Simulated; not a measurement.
# Sm2Cl4, r2SCAN: a self-consistent calculation at fixed positions

Program: an electronic-structure code (development build), plane waves with its own PAW datasets. The cell is a known structure type with other elements put in, at an estimated volume. It was generated, and needn't be a real material.

## Input

Lengths are in Å, energies in eV and positions fractional. Keys for the starting density, mixing and convergence are left out.

```yaml
crystal:
  lattice:
    - [3.46400156, 3.46400156, 0.0]
    - [-3.46400156, 3.46400156, 0.0]
    - [0.0, 0.0, 6.92800313]
  atoms:
    - { symbol: Sm, position: [0.0, 0.0, 0.0], spin: 6.0 }
    - { symbol: Sm, position: [0.5, 0.5, 0.5], spin: 6.0 }
    - { symbol: Cl, position: [0.5, 0.0, 0.25] }
    - { symbol: Cl, position: [0.0, 0.5, 0.75] }
    - { symbol: Cl, position: [0.5, 0.0, 0.75] }
    - { symbol: Cl, position: [0.0, 0.5, 0.25] }
kpoints:
  mp_grid: { grid: [4, 4, 3], shift: [0.5, 0.5, 0.5] }
magnetization:
  spin_polarized: true
scf:
  occupations: { method: fermi_dirac }
hamiltonian:
  pseudopotentials: { kind: paw }
  xc: r2scan
basis:
  ecutwfc: 500
```

## Result

- Free energy: -20866.8961 eV per cell, -3477.8160 eV per atom (its zero depends on the PAW datasets)
- Energy extrapolated to zero smearing: -20866.8821 eV per cell
- Valence electrons: 60
- k-points at the start of the run: 6
- Spin: collinear
- Total spin moment of the cell: about 12.0 μB

Electrons near each atom are the smooth valence density's integral over a sphere (radii in Å: Sm 1.40, Cl 1.28). The spheres may overlap, only waves up to 11 Å⁻¹ are summed, and the values aren't ionic charges. The spin moments are the program's own, from other spheres that don't overlap.

| Atom | Electrons | Spin moment, μB |
|---|---|---|
| Sm 1 | 13.73 | 5.88 |
| Sm 2 | 13.73 | 5.88 |
| Cl 3 | 6.28 | -0.02 |
| Cl 4 | 6.28 | -0.02 |
| Cl 5 | 6.28 | -0.02 |
| Cl 6 | 6.28 | -0.02 |

Long-wave Fourier components of the smooth valence density, as the integral over the cell of the density times exp(-iG·r), in electrons:

| h k l | d, Å | Re | Im |
|---|---|---|---|
| 0 1 1 | 4.000 | 22.0 | 0.00 |
| 0 1 -1 | 4.000 | 22.0 | 0.00 |
| 1 0 1 | 4.000 | 22.0 | 0.00 |
| 1 0 -1 | 4.000 | 22.0 | 0.00 |
| 0 0 2 | 3.464 | 2.95 | 0.00 |
| 1 1 0 | 3.464 | 2.95 | 0.00 |
| 1 -1 0 | 3.464 | 2.95 | 0.00 |
| 1 1 2 | 2.449 | 24.2 | 0.00 |
| 1 1 -2 | 2.449 | 24.2 | 0.00 |
| 1 -1 2 | 2.449 | 24.2 | 0.00 |
| 1 -1 -2 | 2.449 | 24.2 | 0.00 |
| 0 2 0 | 2.449 | 24.2 | 0.00 |
| 2 0 0 | 2.449 | 24.2 | 0.00 |
| 0 1 3 | 2.089 | 11.4 | 0.00 |

This state isn't known to be the ground state. An open f shell has many self-consistent states, and a run often ends in a higher one.
